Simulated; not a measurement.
# Y2In2S4O2, CAM-B3LYP: a self-consistent calculation at fixed positions

Program: an electronic-structure code (development build), plane waves with its own PAW datasets. The cell is a known structure type with other elements put in, then strained and with its atoms displaced. It was generated, and needn't be a real material.

## Input

Lengths are in Å, energies in eV and positions fractional. Keys for the starting density, mixing and convergence are left out.

```yaml
crystal:
  lattice:
    - [3.976882, 0.001763, 0.023875]
    - [0.001766, 4.043317, 0.061348]
    - [0.07595, 0.194833, 12.564455]
  atoms:
    - { symbol: "Y", position: [0.225938, 0.226091, 0.083489] }
    - { symbol: "Y", position: [0.737377, 0.730016, 0.904348] }
    - { symbol: In, position: [0.257626, 0.234456, 0.607377] }
    - { symbol: In, position: [0.765689, 0.753321, 0.398454] }
    - { symbol: S, position: [0.251329, 0.300162, 0.407143] }
    - { symbol: S, position: [0.754171, 0.765245, 0.589548] }
    - { symbol: S, position: [0.243636, 0.250561, 0.792259] }
    - { symbol: S, position: [0.77139, 0.731708, 0.206348] }
    - { symbol: O, position: [0.745982, 0.270038, 0.996884] }
    - { symbol: O, position: [0.272905, 0.796418, 0.000287] }
kpoints:
  mp_grid: { grid: [3, 3, 1], shift: [0, 0, 0] }
magnetization:
  spin_polarized: false
scf:
  occupations: { method: fermi_dirac, width: 0.0141 }
hamiltonian:
  pseudopotentials: { kind: paw }
  xc: cam_b3lyp
basis:
  ecutwfc: 420
```

## Result

The hybrid ran on the mesh above. Its free energy and density were then corrected to a 5×5×2 mesh, by adding the change that a BLYP run showed between the two meshes.

- Free energy: -23743.9583 eV per cell, -2374.3958 eV per atom (its zero depends on the PAW datasets)
- Valence electrons: 84
- k-points at the start of the run: 5
- Spin: not polarised

Electrons near each atom are the smooth valence density's integral over a sphere (radii in Å: Y 1.40, In 1.40, S 1.32, O 0.95). The spheres may overlap, only waves up to 11 Å⁻¹ are summed, and the values aren't ionic charges.

| Atom | Electrons |
|---|---|
| Y 1 | 8.90 |
| Y 2 | 8.78 |
| In 3 | 11.42 |
| In 4 | 11.43 |
| S 5 | 5.37 |
| S 6 | 5.42 |
| S 7 | 5.41 |
| S 8 | 5.34 |
| O 9 | 5.78 |
| O 10 | 5.79 |

Long-wave Fourier components of the smooth valence density, as its integral over the cell times exp(-iG·r), in electrons:

| h k l | d, Å | Re | Im |
|---|---|---|---|
| 0 0 1 | 12.559 | 3.16 | 1.00 |
| 0 0 2 | 6.280 | 20.1 | 0.55 |
| 0 0 3 | 4.186 | 11.7 | -0.32 |
| 0 1 0 | 4.042 | 0.83 | 0.02 |
| 1 0 0 | 3.977 | 0.81 | 0.03 |
| 0 1 1 | 3.882 | 8.28 | -0.13 |
| 0 1 -1 | 3.814 | -6.70 | -1.51 |
| 1 0 1 | 3.804 | 6.35 | -2.22 |
| 1 0 -1 | 3.778 | -7.73 | 1.49 |
| 0 1 2 | 3.447 | -16.1 | -3.33 |
| 1 0 2 | 3.378 | -18.4 | -0.31 |
| 0 1 -2 | 3.352 | 18.4 | 2.94 |
| 1 0 -2 | 3.342 | 16.5 | 0.30 |
| 0 0 4 | 3.140 | -11.6 | 0.19 |

This state isn't known to be the ground state.
